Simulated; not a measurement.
# RbF6Sb, PBE: a self-consistent calculation at fixed positions

Program: an electronic-structure code (development build), plane waves with its own PAW datasets. The cell is a known structure type with other elements put in, at an estimated volume. It was generated, and needn't be a real material.

## Input

Lengths are in Å, energies in eV and positions fractional. Keys for the starting density, mixing and convergence are left out.

```yaml
crystal:
  lattice:
    - [3.88297, 2.241832, 2.521175]
    - [-3.88297, 2.241832, 2.521175]
    - [0.0, -4.483664, 2.521175]
  atoms:
    - { symbol: Rb, position: [0.5, 0.5, 0.5] }
    - { symbol: F, position: [0.26, 0.897, 0.26] }
    - { symbol: F, position: [0.26, 0.26, 0.897] }
    - { symbol: F, position: [0.897, 0.26, 0.26] }
    - { symbol: F, position: [0.74, 0.103, 0.74] }
    - { symbol: F, position: [0.103, 0.74, 0.74] }
    - { symbol: F, position: [0.74, 0.74, 0.103] }
    - { symbol: Sb, position: [0.0, 0.0, 0.0] }
kpoints:
  mp_grid: { grid: [4, 4, 4], shift: [0.5, 0.5, 0.5] }
magnetization:
  spin_polarized: false
scf:
  occupations: { method: fermi_dirac, width: 0.121 }
  lower_state_search: "off"
hamiltonian:
  pseudopotentials: { kind: paw }
  xc: pbe
basis:
  ecutwfc: 420
```

## Result

- Free energy: -14605.4517 eV per cell, -1825.6815 eV per atom (its zero depends on the PAW datasets)
- Energy extrapolated to zero smearing: -14605.4517 eV per cell
- Valence electrons: 66
- k-points at the start of the run: 10
- Spin: not polarised

Electrons near each atom are the smooth valence density's integral over a sphere (radii in Å: Rb 1.40, F 0.96, Sb 1.40). The spheres may overlap, only waves up to 11 Å⁻¹ are summed, and the values aren't ionic charges.

| Atom | Electrons |
|---|---|
| Rb 1 | 7.45 |
| F 2 | 6.71 |
| F 3 | 6.71 |
| F 4 | 6.71 |
| F 5 | 6.71 |
| F 6 | 6.71 |
| F 7 | 6.71 |
| Sb 8 | 13.95 |

Long-wave Fourier components of the smooth valence density, as the integral over the cell of the density times exp(-iG·r), in electrons:

| h k l | d, Å | Re | Im |
|---|---|---|---|
| 0 0 1 | 5.026 | 13.8 | 0.00 |
| 0 1 0 | 5.026 | 13.8 | 0.00 |
| 1 0 0 | 5.026 | 13.8 | 0.00 |
| 0 1 -1 | 3.883 | 11.9 | 0.00 |
| 1 0 -1 | 3.883 | 11.9 | 0.00 |
| 1 -1 0 | 3.883 | 11.9 | 0.00 |
| 0 1 1 | 3.296 | 15.2 | 0.00 |
| 1 0 1 | 3.296 | 15.2 | 0.00 |
| 1 1 0 | 3.296 | 15.2 | 0.00 |
| 1 1 -1 | 3.073 | 14.2 | 0.00 |
| 1 -1 1 | 3.073 | 14.2 | 0.00 |
| 1 -1 -1 | 3.073 | 14.2 | 0.00 |
| 1 1 1 | 2.521 | -21.1 | 0.00 |
| 0 0 2 | 2.513 | -6.04 | 0.00 |

This state isn't known to be the ground state.
